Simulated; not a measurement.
# Yb2P2Eu2, r2SCAN +U with spin-orbit coupling: a self-consistent calculation at fixed positions

Program: an electronic-structure code (development build), plane waves with its own PAW datasets. The cell is a known structure type with other elements put in, then strained and with its atoms displaced. It was generated, and needn't be a real material.

## Input

Lengths are in Å, energies in eV and positions fractional. Keys for the starting density, mixing and convergence are left out.

```yaml
crystal:
  lattice:
    - [4.820643, 0.036801, -0.027701]
    - [0.036801, 4.820082, 0.007416]
    - [-0.039927, 0.010689, 6.936786]
  atoms:
    - { symbol: Yb, position: [0.997579, 0.99148, 0.992429], spin: 1, spin_axis: [-0.00576, 0.00154, 0.99998] }
    - { symbol: Yb, position: [0.481828, 0.522044, 0.996356], spin: 1, spin_axis: [-0.00576, 0.00154, 0.99998] }
    - { symbol: P, position: [0.962528, 0.474867, 0.787482] }
    - { symbol: P, position: [0.479675, 0.020275, 0.239323] }
    - { symbol: Eu, position: [0.981825, 0.996522, 0.482423], spin: 7, spin_axis: [-0.00576, 0.00154, 0.99998] }
    - { symbol: Eu, position: [0.499647, 0.481614, 0.529367], spin: 7, spin_axis: [-0.00576, 0.00154, 0.99998] }
kpoints:
  mp_grid: { grid: [4, 4, 3], shift: [0.5, 0.5, 0.0] }
magnetization:
  noncollinear: true
  spin_orbit: true
scf:
  occupations: { method: fermi_dirac }
hamiltonian:
  pseudopotentials: { kind: paw_fr }
  xc: r2scan
  hubbard:
    projectors: all-electron-ortho-atomic
    sites:
      - { species: Eu, l: f, u: 6.76, j: 0.9 }
      - { species: Yb, l: f, u: 6.6, j: 0.95 }
basis:
  ecutwfc: 500
```

## Result

- Free energy: -46610.4321 eV per cell, -7768.4053 eV per atom (its zero depends on the PAW datasets)
- Energy extrapolated to zero smearing: -46610.3819 eV per cell
- Valence electrons: 92
- k-points at the start of the run: 48
- Spin: spinor wavefunctions
- Total spin moment of the cell: about (-0.1, 0.0, 15.0) μB

Electrons near each atom are the smooth valence density's integral over a sphere (radii in Å: Yb 1.40, P 1.39, Eu 1.40). The spheres may overlap, only waves up to 11 Å⁻¹ are summed, and the values aren't ionic charges. The spin moments are the program's own, under a smooth weight round each atom that overlaps its neighbours', so an atom can show some of a neighbour's spin and they needn't add up to the total.

| Atom | Electrons | Spin moment (x, y, z), μB |
|---|---|---|
| Yb 1 | 22.18 | 0.00, 0.00, 0.02 |
| Yb 2 | 22.18 | 0.00, 0.00, 0.02 |
| P 3 | 4.67 | 0.00, 0.00, -0.03 |
| P 4 | 4.59 | 0.00, 0.00, -0.03 |
| Eu 5 | 14.94 | -0.04, 0.01, 6.62 |
| Eu 6 | 14.95 | -0.04, 0.01, 6.62 |

Eigenvalues of the Hubbard occupation matrices (spin and orbital together):

- Yb 1 4f: 0.98 0.99 0.99 0.99 0.99 0.99 0.99 0.99 1.00 1.00 1.00 1.00 1.00 1.00
- Yb 2 4f: 0.99 0.99 0.99 0.99 0.99 0.99 0.99 0.99 1.00 1.00 1.00 1.00 1.00 1.00
- Eu 5 4f: 0.00 0.00 0.00 0.00 0.00 0.00 0.00 0.99 0.99 0.99 0.99 0.99 0.99 0.99
- Eu 6 4f: 0.00 0.00 0.00 0.00 0.00 0.00 0.00 0.99 0.99 0.99 0.99 0.99 0.99 0.99

Long-wave Fourier components of the smooth valence density, as its integral over the cell times exp(-iG·r), in electrons:

| h k l | d, Å | Re | Im |
|---|---|---|---|
| 0 0 1 | 6.936 | 15.7 | 2.55 |
| 1 0 0 | 4.820 | -0.05 | -0.14 |
| 0 1 0 | 4.820 | 0.28 | 1.62 |
| 1 0 -1 | 3.980 | 1.41 | -5.71 |
| 0 1 1 | 3.964 | -0.32 | -4.15 |
| 0 1 -1 | 3.952 | -0.81 | 13.3 |
| 1 0 1 | 3.937 | -0.33 | -0.48 |
| 0 0 2 | 3.468 | 51.8 | 1.79 |
| 1 1 0 | 3.434 | 52.3 | 2.57 |
| 1 -1 0 | 3.382 | 51.3 | 2.71 |
| 1 1 -1 | 3.085 | 12.7 | -4.06 |
| 1 1 1 | 3.071 | 14.0 | 0.15 |
| 1 -1 -1 | 3.053 | 12.8 | 1.80 |
| 1 -1 1 | 3.028 | 12.6 | 5.50 |

This state isn't known to be the ground state.
